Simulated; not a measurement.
# F4Se, r2SCAN: a self-consistent calculation at fixed positions

Program: an electronic-structure code (development build), plane waves with its own PAW datasets. The cell is a known structure type with other elements put in, then strained and with its atoms displaced. It was generated, and needn't be a real material.

## Input

Lengths are in Å, energies in eV and positions fractional. Keys for the starting density, mixing and convergence are left out.

```yaml
crystal:
  lattice:
    - [-0.016558, 3.897667, 3.911419]
    - [3.86765, 0.013048, 3.881812]
    - [3.897086, 3.897498, -0.016389]
  atoms:
    - { symbol: F, position: [0.132867, 0.111986, 0.129728] }
    - { symbol: F, position: [0.638149, 0.105428, 0.117086] }
    - { symbol: F, position: [0.119033, 0.12493, 0.634346] }
    - { symbol: F, position: [0.118048, 0.638922, 0.112138] }
    - { symbol: Se, position: [0.003272, 0.005988, 0.9923] }
kpoints:
  mp_grid: { grid: [4, 4, 4], shift: [0.0, 0.5, 0.5] }
magnetization:
  spin_polarized: false
scf:
  occupations: { method: methfessel_paxton, width: 0.0116 }
  lower_state_search: "off"
hamiltonian:
  pseudopotentials: { kind: paw }
  xc: r2scan
basis:
  ecutwfc: 500
```

## Result

- Free energy: -8710.0679 eV per cell, -1742.0136 eV per atom (its zero depends on the PAW datasets)
- Energy extrapolated to zero smearing: -8710.0679 eV per cell
- Valence electrons: 44
- k-points at the start of the run: 32
- Spin: not polarised

Electrons near each atom are the smooth valence density's integral over a sphere (radii in Å: F 0.96, Se 1.40). The spheres may overlap, only waves up to 11 Å⁻¹ are summed, and the values aren't ionic charges.

| Atom | Electrons |
|---|---|
| F 1 | 6.83 |
| F 2 | 6.84 |
| F 3 | 6.88 |
| F 4 | 6.85 |
| Se 5 | 18.55 |

Long-wave Fourier components of the smooth valence density, as its integral over the cell times exp(-iG·r), in electrons:

| h k l | d, Å | Re | Im |
|---|---|---|---|
| 1 0 0 | 4.516 | 22.1 | -8.73 |
| 0 0 1 | 4.516 | 22.4 | -7.68 |
| 1 1 1 | 4.490 | 21.1 | 9.23 |
| 0 1 0 | 4.470 | 22.9 | -8.16 |
| 1 1 0 | 3.905 | 12.5 | -0.76 |
| 1 0 1 | 3.891 | 12.6 | 0.38 |
| 0 1 1 | 3.890 | 13.8 | 0.13 |
| 1 0 -1 | 2.772 | 10.1 | -0.80 |
| 2 1 1 | 2.761 | 10.0 | 0.38 |
| 1 1 2 | 2.756 | 9.95 | 2.25 |
| 0 1 -1 | 2.752 | 10.0 | 0.63 |
| 1 -1 0 | 2.747 | 10.1 | 0.10 |
| 1 2 1 | 2.740 | 9.86 | 0.28 |
| 2 1 0 | 2.362 | 2.50 | -7.44 |

This state isn't known to be the ground state.
